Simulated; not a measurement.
# Pd4Ce2, LDA: a self-consistent calculation at fixed positions

Program: an electronic-structure code (development build), plane waves with its own PAW datasets. The cell is strained, with displaced atoms. It was generated, and needn't be a real material.

## Input

Lengths are in Å, energies in eV and positions fractional. Keys for the starting density, mixing and convergence are left out.

```yaml
crystal:
  lattice:
    - [-1.961434, 5.981436, 4.783039]
    - [4.105603, 0.059579, 0.001681]
    - [2.080591, 2.13772, -4.914425]
  atoms:
    - { symbol: Pd, position: [0.373816, 0.257367, 0.862858], spin: 1, spin_axis: [-0.2481, 0.75658, 0.605] }
    - { symbol: Pd, position: [0.845723, 0.198029, 0.386095], spin: 1, spin_axis: [-0.2481, 0.75658, 0.605] }
    - { symbol: Pd, position: [0.121582, 0.69507, 0.644467], spin: 1, spin_axis: [-0.2481, 0.75658, 0.605] }
    - { symbol: Pd, position: [0.617206, 0.690368, 0.136402], spin: 1, spin_axis: [-0.2481, 0.75658, 0.605] }
    - { symbol: Ce, position: [0.039634, 0.023473, 0.968993], spin: 1, spin_axis: [-0.2481, 0.75658, 0.605] }
    - { symbol: Ce, position: [0.494844, 0.048603, 0.470896], spin: 1, spin_axis: [-0.2481, 0.75658, 0.605] }
kpoints:
  mp_grid: { grid: [3, 5, 4], shift: [0.5, 0.0, 0.5] }
magnetization:
  noncollinear: true
  spin_orbit: false
scf:
  occupations: { method: fermi_dirac }
hamiltonian:
  pseudopotentials: { kind: paw }
  xc: lda
basis:
  ecutwfc: 420
```

## Result

The moments were held by a constraint that the input above leaves out: spin_locking {"lock_directions": true}.

- Free energy: -40173.5260 eV per cell, -6695.5877 eV per atom (its zero depends on the PAW datasets)
- Energy extrapolated to zero smearing: -40173.2484 eV per cell
- Valence electrons: 96
- k-points at the start of the run: 30
- Spin: spinor wavefunctions
- Total spin moment of the cell: about (-0.5, 1.4, 1.1) μB

Electrons near each atom are the smooth valence density's integral over a sphere (radii in Å: Pd 1.40, Ce 1.40). The spheres may overlap, only waves up to 11 Å⁻¹ are summed, and the values aren't ionic charges. The spin moments are the program's own, under a smooth weight round each atom that overlaps its neighbours', so an atom can show some of a neighbour's spin and they needn't add up to the total.

| Atom | Electrons | Spin moment (x, y, z), μB |
|---|---|---|
| Pd 1 | 17.22 | 0.00, -0.01, 0.00 |
| Pd 2 | 17.14 | 0.00, -0.01, -0.01 |
| Pd 3 | 17.20 | 0.00, -0.01, 0.00 |
| Pd 4 | 17.17 | 0.00, -0.01, -0.01 |
| Ce 5 | 9.31 | -0.19, 0.58, 0.47 |
| Ce 6 | 9.28 | -0.18, 0.56, 0.45 |

Long-wave Fourier components of the smooth valence density, as its integral over the cell times exp(-iG·r), in electrons:

| h k l | d, Å | Re | Im |
|---|---|---|---|
| 1 0 0 | 7.408 | -2.89 | -1.23 |
| 0 0 1 | 5.158 | -1.04 | 2.21 |
| 1 0 -1 | 4.880 | -45.0 | -11.5 |
| 1 0 1 | 3.790 | 16.8 | 1.09 |
| 0 1 0 | 3.785 | 6.35 | -3.84 |
| 1 -1 -1 | 3.781 | 17.1 | -1.57 |
| 2 0 0 | 3.704 | 8.32 | -3.36 |
| 0 1 1 | 3.650 | -2.70 | -0.84 |
| 1 -1 0 | 3.569 | 2.22 | -0.85 |
| 2 0 -1 | 3.475 | 4.06 | -6.48 |
| 1 1 0 | 3.202 | 3.90 | 4.76 |
| 2 -1 -1 | 3.143 | 0.23 | -2.14 |
| 1 1 1 | 2.928 | -34.5 | -13.3 |
| 2 -1 0 | 2.844 | -35.4 | 5.28 |

An open f shell has many self-consistent states, and a run often ends in a higher one.
